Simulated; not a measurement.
# Cu2H4O4, r2SCAN: a self-consistent calculation at fixed positions

Program: an electronic-structure code (development build), plane waves with its own PAW datasets. The cell is a crystal's, with a point defect. It was generated, and needn't be a real material.

## Input

Lengths are in Å, energies in eV and positions fractional. Keys for the starting density, mixing and convergence are left out.

```yaml
crystal:
  lattice:
    - [3.050581, 0.020212, -0.054184]
    - [1.488966, -5.258703, -0.029869]
    - [0.096641, -0.002756, -5.163517]
  atoms:
    - { symbol: Cu, position: [0.204173, 0.632192, 0.747807] }
    - { symbol: Cu, position: [0.781389, 0.375797, 0.245992] }
    - { symbol: H, position: [0.575014, 0.886802, 0.747832] }
    - { symbol: O, position: [0.464227, 0.116989, 0.253632] }
    - { symbol: O, position: [0.769069, 0.392647, 0.79349] }
    - { symbol: O, position: [0.203591, 0.60703, 0.284584] }
    - { symbol: H, position: [0.515469, 0.005743, 0.570146] }
    - { symbol: H, position: [0.485371, 0.013294, 0.080727] }
    - { symbol: O, position: [0.908622, 0.195093, 0.808594] }
    - { symbol: H, position: [0.09248, 0.790149, 0.319345] }
kpoints:
  mp_grid: { grid: [6, 4, 4], shift: [0.0, 0.5, 0.0] }
magnetization:
  spin_polarized: false
scf:
  occupations: { method: gaussian, width: 0.0557 }
  lower_state_search: "off"
hamiltonian:
  pseudopotentials: { kind: paw }
  xc: r2scan
basis:
  ecutwfc: 500
```

## Result

- Free energy: -15588.2211 eV per cell, -1558.8221 eV per atom (its zero depends on the PAW datasets)
- Energy extrapolated to zero smearing: -15588.2122 eV per cell
- Valence electrons: 66
- k-points at the start of the run: 48
- Spin: not polarised

Electrons near each atom are the smooth valence density's integral over a sphere (radii in Å: Cu 1.40, H 0.66, O 0.95). The spheres may overlap, only waves up to 11 Å⁻¹ are summed, and the values aren't ionic charges.

| Atom | Electrons |
|---|---|
| Cu 1 | 18.54 |
| Cu 2 | 18.96 |
| H 3 | 0.64 |
| O 4 | 5.77 |
| O 5 | 6.75 |
| O 6 | 5.84 |
| H 7 | 0.50 |
| H 8 | 0.85 |
| O 9 | 6.67 |
| H 10 | 1.01 |

Long-wave Fourier components of the smooth valence density, as the integral over the cell of the density times exp(-iG·r), in electrons:

| h k l | d, Å | Re | Im |
|---|---|---|---|
| 0 1 0 | 5.268 | -23.9 | -6.74 |
| 0 0 1 | 5.161 | 1.83 | -0.63 |
| 0 1 1 | 3.689 | -15.8 | -4.70 |
| 0 1 -1 | 3.684 | 16.0 | -2.82 |
| 1 0 0 | 2.939 | 6.75 | 1.61 |
| 1 1 0 | 2.918 | 17.4 | 0.62 |
| 0 2 0 | 2.634 | -0.99 | -6.28 |
| 1 0 1 | 2.593 | 16.5 | 9.75 |
| 0 0 2 | 2.580 | -41.1 | 4.89 |
| 1 1 1 | 2.579 | -10.1 | 2.39 |
| 1 0 -1 | 2.517 | -14.3 | -3.37 |
| 1 1 -1 | 2.503 | 12.9 | -8.45 |
| 0 2 1 | 2.348 | 16.1 | -2.40 |
| 0 2 -1 | 2.345 | -17.8 | 4.78 |

This state isn't known to be the ground state.
